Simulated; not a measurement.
# C6N2Br2, PBE: a self-consistent calculation at fixed positions

Program: an electronic-structure code (development build), plane waves with its own PAW datasets. The cell is strained, with displaced atoms. It was generated, and needn't be a real material.

## Input

Lengths are in Å, energies in eV and positions fractional. Keys for the starting density, mixing and convergence are left out.

```yaml
crystal:
  lattice:
    - [5.386081, -0.187054, -0.107744]
    - [-0.226646, 5.838862, -0.355556]
    - [-0.785844, -0.332743, 6.077352]
  atoms:
    - { symbol: C, position: [0.044069, 0.257869, 0.742136] }
    - { symbol: C, position: [0.972122, 0.755242, 0.243181] }
    - { symbol: C, position: [0.884966, 0.261593, 0.891199] }
    - { symbol: C, position: [0.115987, 0.736829, 0.105386] }
    - { symbol: C, position: [0.715526, 0.253273, 0.035886] }
    - { symbol: C, position: [0.274951, 0.759667, 0.959194] }
    - { symbol: "N", position: [0.577347, 0.235988, 0.17117] }
    - { symbol: "N", position: [0.419567, 0.746137, 0.8204] }
    - { symbol: Br, position: [0.250398, 0.254523, 0.5301] }
    - { symbol: Br, position: [0.747722, 0.758803, 0.467342] }
kpoints:
  mp_grid: { grid: [4, 3, 3], shift: [0.5, 0.5, 0.5] }
magnetization:
  spin_polarized: false
scf:
  occupations: { method: methfessel_paxton, width: 0.0177 }
  lower_state_search: "off"
hamiltonian:
  pseudopotentials: { kind: paw }
  xc: pbe
basis:
  ecutwfc: 420
```

## Result

- Free energy: -7830.8211 eV per cell, -783.0821 eV per atom (its zero depends on the PAW datasets)
- Energy extrapolated to zero smearing: -7830.8211 eV per cell
- Valence electrons: 48
- k-points at the start of the run: 18
- Spin: not polarised

Electrons near each atom are the smooth valence density's integral over a sphere (radii in Å: C 1.06, N 1.02, Br 1.40). The spheres may overlap, only waves up to 11 Å⁻¹ are summed, and the values aren't ionic charges.

| Atom | Electrons |
|---|---|
| C 1 | 4.04 |
| C 2 | 4.19 |
| C 3 | 4.40 |
| C 4 | 4.73 |
| C 5 | 4.86 |
| C 6 | 4.79 |
| N 7 | 5.14 |
| N 8 | 5.05 |
| Br 9 | 6.16 |
| Br 10 | 6.01 |

Long-wave Fourier components of the smooth valence density, as the integral over the cell of the density times exp(-iG·r), in electrons:

| h k l | d, Å | Re | Im |
|---|---|---|---|
| 0 0 1 | 6.026 | 5.28 | 0.17 |
| 0 1 0 | 5.796 | -0.01 | 0.02 |
| 1 0 0 | 5.311 | 2.29 | -0.43 |
| 0 1 -1 | 4.456 | -3.01 | 0.78 |
| 1 0 -1 | 4.332 | -6.16 | 0.08 |
| 1 -1 0 | 4.103 | -4.27 | 0.19 |
| 0 1 1 | 3.945 | 2.18 | -0.53 |
| 1 1 0 | 3.752 | 3.20 | 0.60 |
| 1 0 1 | 3.709 | 4.13 | 0.03 |
| 1 1 -1 | 3.494 | 1.77 | 0.13 |
| 1 -1 -1 | 3.446 | -2.96 | -1.11 |
| 1 -1 1 | 3.339 | -28.2 | -0.81 |
| 0 0 2 | 3.013 | 1.57 | -0.46 |
| 1 1 1 | 2.946 | 24.6 | 0.36 |

This state isn't known to be the ground state.
